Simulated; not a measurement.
# NGeCa3, PBE with spin-orbit coupling: a self-consistent calculation at fixed positions

Program: an electronic-structure code (development build), plane waves with its own PAW datasets. The cell matches entry 1527231 of the Crystallography Open Database, at 1.005 times its volume per atom.

## Input

Lengths are in Å, energies in eV and positions fractional. Keys for the starting density, mixing and convergence are left out.

```yaml
crystal:
  lattice:
    - [4.764529, 0.0, 0.0]
    - [0.0, 4.764529, 0.0]
    - [0.0, 0.0, 4.764529]
  atoms:
    - { symbol: "N", position: [0.5, 0.5, 0.5] }
    - { symbol: Ge, position: [0.0, 0.0, 0.0] }
    - { symbol: Ca, position: [0.0, 0.5, 0.5] }
    - { symbol: Ca, position: [0.5, 0.0, 0.5] }
    - { symbol: Ca, position: [0.5, 0.5, 0.0] }
kpoints:
  mp_grid: { grid: [4, 4, 4], shift: [0.5, 0.5, 0.5] }
magnetization:
  noncollinear: true
  spin_orbit: true
scf:
  occupations: { method: fermi_dirac }
hamiltonian:
  pseudopotentials: { kind: paw_fr }
  xc: pbe
basis:
  ecutwfc: 420
```

## Result

- Free energy: -10133.4512 eV per cell, -2026.6902 eV per atom (its zero depends on the PAW datasets)
- Energy extrapolated to zero smearing: -10133.3851 eV per cell
- Valence electrons: 49
- k-points at the start of the run: 4
- Spin: spinor wavefunctions, with every site's spin moment under 0.01 μB

Electrons near each atom are the smooth valence density's integral over a sphere (radii in Å: N 1.02, Ge 1.40, Ca 1.40). The spheres may overlap, only waves up to 11 Å⁻¹ are summed, and the values aren't ionic charges.

| Atom | Electrons |
|---|---|
| N 1 | 4.80 |
| Ge 2 | 12.81 |
| Ca 3 | 8.58 |
| Ca 4 | 8.58 |
| Ca 5 | 8.58 |

Long-wave Fourier components of the smooth valence density, as its integral over the cell times exp(-iG·r), in electrons:

| h k l | d, Å | Re | Im |
|---|---|---|---|
| 0 0 1 | 4.764 | -0.20 | 0.00 |
| 0 1 0 | 4.764 | -0.20 | 0.00 |
| 1 0 0 | 4.764 | -0.20 | 0.00 |
| 0 1 1 | 3.369 | 8.11 | 0.00 |
| 0 1 -1 | 3.369 | 8.11 | 0.00 |
| 1 0 1 | 3.369 | 8.11 | 0.00 |
| 1 0 -1 | 3.369 | 8.11 | 0.00 |
| 1 1 0 | 3.369 | 8.11 | 0.00 |
| 1 -1 0 | 3.369 | 8.11 | 0.00 |
| 1 1 1 | 2.751 | 21.5 | 0.00 |
| 1 1 -1 | 2.751 | 21.5 | 0.00 |
| 1 -1 1 | 2.751 | 21.5 | 0.00 |
| 1 -1 -1 | 2.751 | 21.5 | 0.00 |
| 0 0 2 | 2.382 | 24.6 | 0.00 |

This state isn't known to be the ground state.
